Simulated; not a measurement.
# O2Sm2Te, PBE +U with spin-orbit coupling: a self-consistent calculation at fixed positions

Program: an electronic-structure code (development build), plane waves with its own PAW datasets. The cell is strained, with displaced atoms. It was generated, and needn't be a real material.

## Input

Lengths are in Å, energies in eV and positions fractional. Keys for the starting density, mixing and convergence are left out.

```yaml
crystal:
  lattice:
    - [0.041203, 4.00958, 0.051368]
    - [3.969798, 0.041203, 0.002843]
    - [2.001002, 1.944099, -6.312365]
  atoms:
    - { symbol: O, position: [0.243085, 0.751134, 0.50425] }
    - { symbol: O, position: [0.744114, 0.241527, 0.50724] }
    - { symbol: Sm, position: [0.347985, 0.333178, 0.323175] }
    - { symbol: Sm, position: [0.669566, 0.669591, 0.681487] }
    - { symbol: Te, position: [0.008518, 0.005902, 0.003953] }
kpoints:
  mp_grid: { grid: [5, 5, 3], shift: [0.5, 0.5, 0.5] }
magnetization:
  noncollinear: true
  spin_orbit: true
scf:
  occupations: { method: fermi_dirac }
hamiltonian:
  pseudopotentials: { kind: paw_fr }
  xc: pbe
  hubbard:
    projectors: all-electron-ortho-atomic
    sites: [{ species: Sm, l: f, u_eff: 1.68 }]
basis:
  ecutwfc: 420
```

## Result

- Free energy: -24623.6186 eV per cell, -4924.7237 eV per atom (its zero depends on the PAW datasets)
- Energy extrapolated to zero smearing: -24623.4760 eV per cell
- Valence electrons: 60
- k-points at the start of the run: 38
- Spin: spinor wavefunctions, with every site's spin moment under 0.01 μB

Electrons near each atom are the smooth valence density's integral over a sphere (radii in Å: O 0.95, Sm 1.40, Te 1.40). The spheres may overlap, only waves up to 11 Å⁻¹ are summed, and the values aren't ionic charges.

| Atom | Electrons |
|---|---|
| O 1 | 5.72 |
| O 2 | 5.72 |
| Sm 3 | 13.75 |
| Sm 4 | 13.77 |
| Te 5 | 14.17 |

Eigenvalues of the Hubbard occupation matrices (spin and orbital together):

- Sm 3 4f: 0.02 0.02 0.02 0.02 0.03 0.03 0.03 0.03 0.61 0.61 0.98 0.98 0.99 0.99
- Sm 4 4f: 0.02 0.02 0.02 0.02 0.03 0.03 0.04 0.04 0.60 0.60 0.98 0.98 0.99 0.99

Long-wave Fourier components of the smooth valence density, as its integral over the cell times exp(-iG·r), in electrons:

| h k l | d, Å | Re | Im |
|---|---|---|---|
| 0 0 1 | 6.338 | -9.02 | 0.24 |
| 1 0 0 | 3.850 | 0.19 | 0.01 |
| 1 0 1 | 3.794 | -0.07 | -0.10 |
| 0 1 0 | 3.789 | 1.31 | -0.33 |
| 0 1 1 | 3.787 | -0.96 | -0.42 |
| 0 0 2 | 3.169 | 7.74 | -0.84 |
| 1 0 -1 | 2.946 | 26.2 | -0.94 |
| 0 1 -1 | 2.894 | 25.5 | -0.03 |
| 0 1 2 | 2.891 | 25.6 | -1.42 |
| 1 0 2 | 2.871 | 25.6 | -2.32 |
| 1 1 1 | 2.850 | 16.5 | -2.56 |
| 1 -1 0 | 2.792 | 16.2 | -1.04 |
| 1 1 0 | 2.618 | 9.28 | 0.24 |
| 1 1 2 | 2.581 | 10.5 | -0.67 |

A later search on this cell and these settings reached a state 1483 meV per atom lower, so the state above isn't the ground state. An open f shell has many self-consistent states, and a run often ends in a higher one.
